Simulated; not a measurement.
# W2B4, LDA: a self-consistent calculation at fixed positions

Program: an electronic-structure code (development build), plane waves with its own PAW datasets. The cell matches entry 1510851 of the Crystallography Open Database, at 0.976 times its volume per atom.

## Input

Lengths are in Å, energies in eV and positions fractional. Keys for the starting density, mixing and convergence are left out.

```yaml
crystal:
  lattice:
    - [2.995243, 0.0, 0.0]
    - [-1.4976215, 2.59395978, 0.0]
    - [0.0, 0.0, 6.04999413]
  atoms:
    - { symbol: W, position: [0.0, 0.0, 0.0], spin: 1, spin_axis: [0.93456, 0.04625, -0.35279] }
    - { symbol: W, position: [0.0, 0.0, 0.5], spin: 1, spin_axis: [-0.7994, -0.06178, 0.59762] }
    - { symbol: B, position: [0.3333, 0.6667, 0.25] }
    - { symbol: B, position: [0.3333, 0.6667, 0.75] }
    - { symbol: B, position: [0.6666, 0.3333, 0.25] }
    - { symbol: B, position: [0.6666, 0.3333, 0.75] }
kpoints:
  mp_grid: { grid: [7, 7, 3], shift: [0.0, 0.0, 0.5] }
magnetization:
  noncollinear: true
  spin_orbit: false
scf:
  occupations: { method: fermi_dirac }
hamiltonian:
  pseudopotentials: { kind: paw }
  xc: lda
basis:
  ecutwfc: 420
```

## Result

- Free energy: -20859.1435 eV per cell, -3476.5239 eV per atom (its zero depends on the PAW datasets)
- Energy extrapolated to zero smearing: -20859.1083 eV per cell
- Valence electrons: 40
- k-points at the start of the run: 32
- Spin: spinor wavefunctions, with every site's spin moment under 0.01 μB

Electrons near each atom are the smooth valence density's integral over a sphere (radii in Å: W 1.40, B 1.15). The spheres may overlap, only waves up to 11 Å⁻¹ are summed, and the values aren't ionic charges.

| Atom | Electrons |
|---|---|
| W 1 | 13.32 |
| W 2 | 13.32 |
| B 3 | 3.85 |
| B 4 | 3.85 |
| B 5 | 3.85 |
| B 6 | 3.85 |

Long-wave Fourier components of the smooth valence density, as its integral over the cell times exp(-iG·r), in electrons:

| h k l | d, Å | Re | Im |
|---|---|---|---|
| 0 0 2 | 3.025 | 9.17 | 0.00 |
| 0 1 0 | 2.594 | 10.0 | 0.00 |
| 1 0 0 | 2.594 | 10.0 | 0.00 |
| 1 -1 0 | 2.594 | 10.0 | 0.00 |
| 0 1 2 | 1.969 | 8.65 | 0.00 |
| 0 1 -2 | 1.969 | 8.65 | 0.00 |
| 1 0 2 | 1.969 | 8.65 | 0.00 |
| 1 0 -2 | 1.969 | 8.65 | 0.00 |
| 1 -1 2 | 1.969 | 8.65 | 0.00 |
| 1 -1 -2 | 1.969 | 8.65 | 0.00 |
| 0 0 4 | 1.512 | 4.04 | 0.00 |
| 1 1 0 | 1.498 | 3.80 | 0.00 |
| 1 -2 0 | 1.498 | 3.80 | 0.00 |
| 2 -1 0 | 1.498 | 3.80 | 0.00 |

This state isn't known to be the ground state.
